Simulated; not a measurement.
# In4Re4La2, r2SCAN: a self-consistent calculation at fixed positions

Program: an electronic-structure code (development build), plane waves with its own PAW datasets. The cell is a known structure type with other elements put in, then strained and with its atoms displaced. It was generated, and needn't be a real material.

## Input

Lengths are in Å, energies in eV and positions fractional. Keys for the starting density, mixing and convergence are left out.

```yaml
crystal:
  lattice:
    - [0.100522, 4.502888, 0.043042]
    - [4.396342, 0.10272, -0.031254]
    - [2.326047, 2.193577, -11.106953]
  atoms:
    - { symbol: In, position: [0.611795, 0.393037, 0.285422] }
    - { symbol: In, position: [0.44116, 0.682615, 0.700784] }
    - { symbol: Re, position: [0.897793, 0.716554, 0.590003] }
    - { symbol: Re, position: [0.052601, 0.314497, 0.436156] }
    - { symbol: Re, position: [0.481136, 0.205837, 0.593731] }
    - { symbol: Re, position: [0.511592, 0.78881, 0.406709] }
    - { symbol: La, position: [0.169017, 0.917516, 0.189395] }
    - { symbol: La, position: [0.815322, 0.108167, 0.822348] }
    - { symbol: In, position: [0.75721, 0.477471, 0.085876] }
    - { symbol: In, position: [0.302886, 0.490714, 0.970867] }
kpoints:
  mp_grid: { grid: [4, 4, 2], shift: [0.5, 0.0, 0.5] }
magnetization:
  spin_polarized: false
scf:
  occupations: { method: fermi_dirac }
  lower_state_search: "off"
hamiltonian:
  pseudopotentials: { kind: paw }
  xc: r2scan
basis:
  ecutwfc: 500
```

## Result

- Free energy: -78492.4843 eV per cell, -7849.2484 eV per atom (its zero depends on the PAW datasets)
- Energy extrapolated to zero smearing: -78492.3292 eV per cell
- Valence electrons: 134
- k-points at the start of the run: 16
- Spin: not polarised

Electrons near each atom are the smooth valence density's integral over a sphere (radii in Å: In 1.40, Re 1.40, La 1.40). The spheres may overlap, only waves up to 11 Å⁻¹ are summed, and the values aren't ionic charges.

| Atom | Electrons |
|---|---|
| In 1 | 12.25 |
| In 2 | 12.39 |
| Re 3 | 13.75 |
| Re 4 | 13.42 |
| Re 5 | 13.67 |
| Re 6 | 13.53 |
| La 7 | 8.28 |
| La 8 | 8.18 |
| In 9 | 12.04 |
| In 10 | 11.74 |

Long-wave Fourier components of the smooth valence density, as its integral over the cell times exp(-iG·r), in electrons:

| h k l | d, Å | Re | Im |
|---|---|---|---|
| 0 0 1 | 11.110 | -24.6 | -2.59 |
| 0 0 2 | 5.555 | 9.53 | -8.91 |
| 1 0 0 | 4.426 | -16.5 | 6.20 |
| 1 0 1 | 4.392 | 7.00 | -4.66 |
| 0 1 1 | 4.321 | -15.7 | 3.16 |
| 0 1 0 | 4.297 | -21.3 | 0.81 |
| 1 0 -1 | 3.879 | 2.42 | -0.30 |
| 1 0 2 | 3.812 | 15.1 | -5.99 |
| 0 1 2 | 3.803 | -2.66 | -2.24 |
| 0 1 -1 | 3.754 | -2.87 | -9.58 |
| 0 0 3 | 3.704 | 11.3 | -0.92 |
| 1 1 1 | 3.217 | -0.61 | -0.20 |
| 1 0 -2 | 3.193 | 3.35 | -5.11 |
| 0 1 3 | 3.147 | -11.0 | 10.3 |

This state isn't known to be the ground state.
